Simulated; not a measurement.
# SnRuF6, r2SCAN: a self-consistent calculation at fixed positions

Program: an electronic-structure code (development build), plane waves with its own PAW datasets. The cell is a known structure type with other elements put in, at an estimated volume. It was generated, and needn't be a real material.

## Input

Lengths are in Å, energies in eV and positions fractional. Keys for the starting density, mixing and convergence are left out.

```yaml
crystal:
  lattice:
    - [2.677218, 4.63707, 0.0]
    - [-2.677218, 4.63707, 0.0]
    - [0.0, -3.09138, 4.663605]
  atoms:
    - { symbol: Sn, position: [0.0, 0.0, 0.0] }
    - { symbol: Ru, position: [0.5, 0.5, 0.5] }
    - { symbol: F, position: [0.421, 0.809, 0.249] }
    - { symbol: F, position: [0.019, 0.421, 0.249] }
    - { symbol: F, position: [0.809, 0.019, 0.249] }
    - { symbol: F, position: [0.579, 0.191, 0.751] }
    - { symbol: F, position: [0.981, 0.579, 0.751] }
    - { symbol: F, position: [0.191, 0.981, 0.751] }
kpoints:
  mp_grid: { grid: [4, 4, 4], shift: [0.0, 0.0, 0.0] }
magnetization:
  spin_polarized: false
scf:
  occupations: { method: fermi_dirac, width: 0.0238 }
  lower_state_search: "off"
hamiltonian:
  pseudopotentials: { kind: paw }
  xc: r2scan
basis:
  ecutwfc: 500
```

## Result

- Free energy: -16785.4934 eV per cell, -2098.1867 eV per atom (its zero depends on the PAW datasets)
- Energy extrapolated to zero smearing: -16785.4934 eV per cell
- Valence electrons: 72
- k-points at the start of the run: 14
- Spin: not polarised

Electrons near each atom are the smooth valence density's integral over a sphere (radii in Å: Sn 1.40, Ru 1.40, F 0.96). The spheres may overlap, only waves up to 11 Å⁻¹ are summed, and the values aren't ionic charges.

| Atom | Electrons |
|---|---|
| Sn 1 | 12.49 |
| Ru 2 | 14.20 |
| F 3 | 6.69 |
| F 4 | 6.69 |
| F 5 | 6.69 |
| F 6 | 6.69 |
| F 7 | 6.69 |
| F 8 | 6.69 |

Long-wave Fourier components of the smooth valence density, as its integral over the cell times exp(-iG·r), in electrons:

| h k l | d, Å | Re | Im |
|---|---|---|---|
| 0 0 1 | 4.664 | -1.78 | 0.00 |
| 1 1 -1 | 4.402 | 3.98 | 0.00 |
| 0 1 0 | 4.402 | 3.98 | 0.00 |
| 1 0 0 | 4.402 | 3.98 | 0.00 |
| 1 1 0 | 3.865 | 16.7 | 0.00 |
| 0 1 -1 | 3.865 | 16.7 | 0.00 |
| 1 0 -1 | 3.865 | 16.7 | 0.00 |
| 0 1 1 | 2.792 | 20.0 | 0.00 |
| 1 0 1 | 2.792 | 20.0 | 0.00 |
| 1 1 -2 | 2.792 | 20.0 | 0.00 |
| 1 2 -1 | 2.677 | 2.33 | 0.00 |
| 2 1 -1 | 2.677 | 2.33 | 0.00 |
| 1 -1 0 | 2.677 | 2.33 | 0.00 |
| 0 1 -2 | 2.396 | -5.58 | 0.00 |

This state isn't known to be the ground state.
